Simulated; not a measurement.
# ReInBa2O6, PBE +U: a self-consistent calculation at fixed positions

Program: an electronic-structure code (development build), plane waves with its own PAW datasets. The cell is a known structure type with other elements put in, at an estimated volume. It was generated, and needn't be a real material.

## Input

Lengths are in Å, energies in eV and positions fractional. Keys for the starting density, mixing and convergence are left out.

```yaml
crystal:
  lattice:
    - [0.0, 4.14898513, 4.14898513]
    - [4.14898513, 0.0, 4.14898513]
    - [4.14898513, 4.14898513, 0.0]
  atoms:
    - { symbol: Re, position: [0.0, 0.0, 0.0], spin: 2.0 }
    - { symbol: In, position: [0.5, 0.5, 0.5] }
    - { symbol: Ba, position: [0.25, 0.25, 0.25] }
    - { symbol: Ba, position: [0.75, 0.75, 0.75] }
    - { symbol: O, position: [0.76030462, 0.23969538, 0.23969538] }
    - { symbol: O, position: [0.23969538, 0.76030462, 0.76030462] }
    - { symbol: O, position: [0.23969538, 0.76030462, 0.23969538] }
    - { symbol: O, position: [0.76030462, 0.23969538, 0.76030462] }
    - { symbol: O, position: [0.23969538, 0.23969538, 0.76030462] }
    - { symbol: O, position: [0.76030462, 0.76030462, 0.23969538] }
kpoints:
  mp_grid: { grid: [4, 4, 4], shift: [0.0, 0.0, 0.0] }
magnetization:
  spin_polarized: true
scf:
  occupations: { method: fermi_dirac, width: 0.0309 }
hamiltonian:
  pseudopotentials: { kind: paw }
  xc: pbe
  hubbard:
    projectors: all-electron-ortho-atomic
    sites: [{ species: Re, l: d, u_eff: 3.45 }]
basis:
  ecutwfc: 420
```

## Result

- Free energy: -31772.3395 eV per cell, -3177.2340 eV per atom (its zero depends on the PAW datasets)
- Energy extrapolated to zero smearing: -31772.3395 eV per cell
- Valence electrons: 84
- k-points at the start of the run: 36 (the crystal's symmetry wasn't imposed)
- Spin: collinear
- Total spin moment of the cell: about 2.0 μB

Electrons near each atom are the smooth valence density's integral over a sphere (radii in Å: Re 1.40, In 1.40, Ba 1.40, O 0.95). The spheres may overlap, only waves up to 11 Å⁻¹ are summed, and the values aren't ionic charges. The spin moments are the program's own, from other spheres that don't overlap.

| Atom | Electrons | Spin moment, μB |
|---|---|---|
| Re 1 | 14.12 | 0.97 |
| In 2 | 11.66 | 0.00 |
| Ba 3 | 7.38 | 0.01 |
| Ba 4 | 7.38 | 0.01 |
| O 5 | 5.71 | 0.04 |
| O 6 | 5.71 | 0.04 |
| O 7 | 5.71 | 0.04 |
| O 8 | 5.71 | 0.04 |
| O 9 | 5.71 | 0.04 |
| O 10 | 5.71 | 0.04 |

Eigenvalues of the Hubbard occupation matrices (spin up; spin down):

- Re 1 5d: 0.41 0.41 0.43 0.98 0.98; 0.28 0.28 0.33 0.38 0.38

Long-wave Fourier components of the smooth valence density, as its integral over the cell times exp(-iG·r), in electrons:

| h k l | d, Å | Re | Im |
|---|---|---|---|
| 0 0 1 | 4.791 | 3.39 | 0.00 |
| 0 1 0 | 4.791 | 3.41 | 0.00 |
| 1 0 0 | 4.791 | 3.39 | 0.00 |
| 1 1 1 | 4.791 | 3.39 | 0.00 |
| 0 1 1 | 4.149 | 19.4 | 0.00 |
| 1 0 1 | 4.149 | 19.4 | 0.00 |
| 1 1 0 | 4.149 | 19.4 | 0.00 |
| 0 1 -1 | 2.934 | 13.0 | 0.00 |
| 1 0 -1 | 2.934 | 12.9 | 0.00 |
| 1 1 2 | 2.934 | 12.9 | 0.00 |
| 1 -1 0 | 2.934 | 13.0 | 0.00 |
| 1 2 1 | 2.934 | 13.0 | 0.00 |
| 2 1 1 | 2.934 | 12.9 | 0.00 |
| 0 1 2 | 2.502 | -0.42 | 0.00 |

This state isn't known to be the ground state.
